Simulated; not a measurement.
# As8Sm6, PBE: a self-consistent calculation at fixed positions

Program: an electronic-structure code (development build), plane waves with its own PAW datasets. The cell is a known structure type with other elements put in, at an estimated volume. It was generated, and needn't be a real material.

## Input

Lengths are in Å, energies in eV and positions fractional. Keys for the starting density, mixing and convergence are left out.

```yaml
crystal:
  lattice:
    - [0.0, 8.77962, 2.929812]
    - [0.0, 0.0, 5.859624]
    - [7.282815, 0.0, -2.929812]
  atoms:
    - { symbol: As, position: [0.9942, 0.8438, 0.1716] }
    - { symbol: As, position: [0.0058, 0.6664, 0.8284] }
    - { symbol: As, position: [0.4942, 0.9222, 0.3284] }
    - { symbol: As, position: [0.5058, 0.088, 0.6716] }
    - { symbol: As, position: [0.841, 0.3978, 0.6722] }
    - { symbol: As, position: [0.159, 0.5666, 0.3278] }
    - { symbol: As, position: [0.341, 0.9756, 0.8278] }
    - { symbol: As, position: [0.659, 0.4888, 0.1722] }
    - { symbol: Sm, position: [0.0, 0.25, 0.0] }
    - { symbol: Sm, position: [0.5, 0.5, 0.5] }
    - { symbol: Sm, position: [0.165, 0.1418, 0.504] }
    - { symbol: Sm, position: [0.835, 0.8028, 0.496] }
    - { symbol: Sm, position: [0.665, 0.8878, 0.996] }
    - { symbol: Sm, position: [0.335, 0.5568, 0.004] }
kpoints:
  mp_grid: { grid: [2, 4, 3], shift: [0.5, 0.0, 0.5] }
magnetization:
  spin_polarized: false
scf:
  occupations: { method: fermi_dirac, width: 0.1228 }
  lower_state_search: "off"
hamiltonian:
  pseudopotentials: { kind: paw }
  xc: pbe
basis:
  ecutwfc: 420
```

## Result

- Free energy: -88304.6657 eV per cell, -6307.4761 eV per atom (its zero depends on the PAW datasets)
- Energy extrapolated to zero smearing: -88301.4699 eV per cell
- Valence electrons: 216
- k-points at the start of the run: 12
- Spin: not polarised

Electrons near each atom are the smooth valence density's integral over a sphere (radii in Å: As 1.40, Sm 1.40). The spheres may overlap, only waves up to 11 Å⁻¹ are summed, and the values aren't ionic charges.

| Atom | Electrons |
|---|---|
| As 1 | 14.16 |
| As 2 | 14.16 |
| As 3 | 14.16 |
| As 4 | 14.16 |
| As 5 | 14.12 |
| As 6 | 14.12 |
| As 7 | 14.12 |
| As 8 | 14.12 |
| Sm 9 | 13.69 |
| Sm 10 | 13.69 |
| Sm 11 | 13.68 |
| Sm 12 | 13.68 |
| Sm 13 | 13.68 |
| Sm 14 | 13.68 |

Long-wave Fourier components of the smooth valence density, as its integral over the cell times exp(-iG·r), in electrons:

| h k l | d, Å | Re | Im |
|---|---|---|---|
| 1 0 1 | 5.605 | 11.0 | 0.00 |
| 1 0 -1 | 5.605 | 11.0 | 0.00 |
| 0 1 0 | 5.193 | -2.07 | 21.8 |
| 0 1 -1 | 5.193 | -21.8 | -2.07 |
| 1 1 0 | 5.193 | -21.8 | -2.07 |
| 1 1 -1 | 5.193 | -2.07 | 21.8 |
| 2 0 0 | 4.390 | 29.2 | 0.00 |
| 1 -1 0 | 3.983 | -7.19 | -8.48 |
| 1 -1 1 | 3.983 | 8.48 | -7.19 |
| 2 1 0 | 3.983 | 8.48 | 7.19 |
| 2 1 -1 | 3.983 | -7.19 | 8.48 |
| 2 0 1 | 3.760 | -32.9 | 0.00 |
| 2 0 -1 | 3.760 | 32.9 | 0.00 |
| 0 1 1 | 3.657 | 16.5 | 19.6 |

This state isn't known to be the ground state.
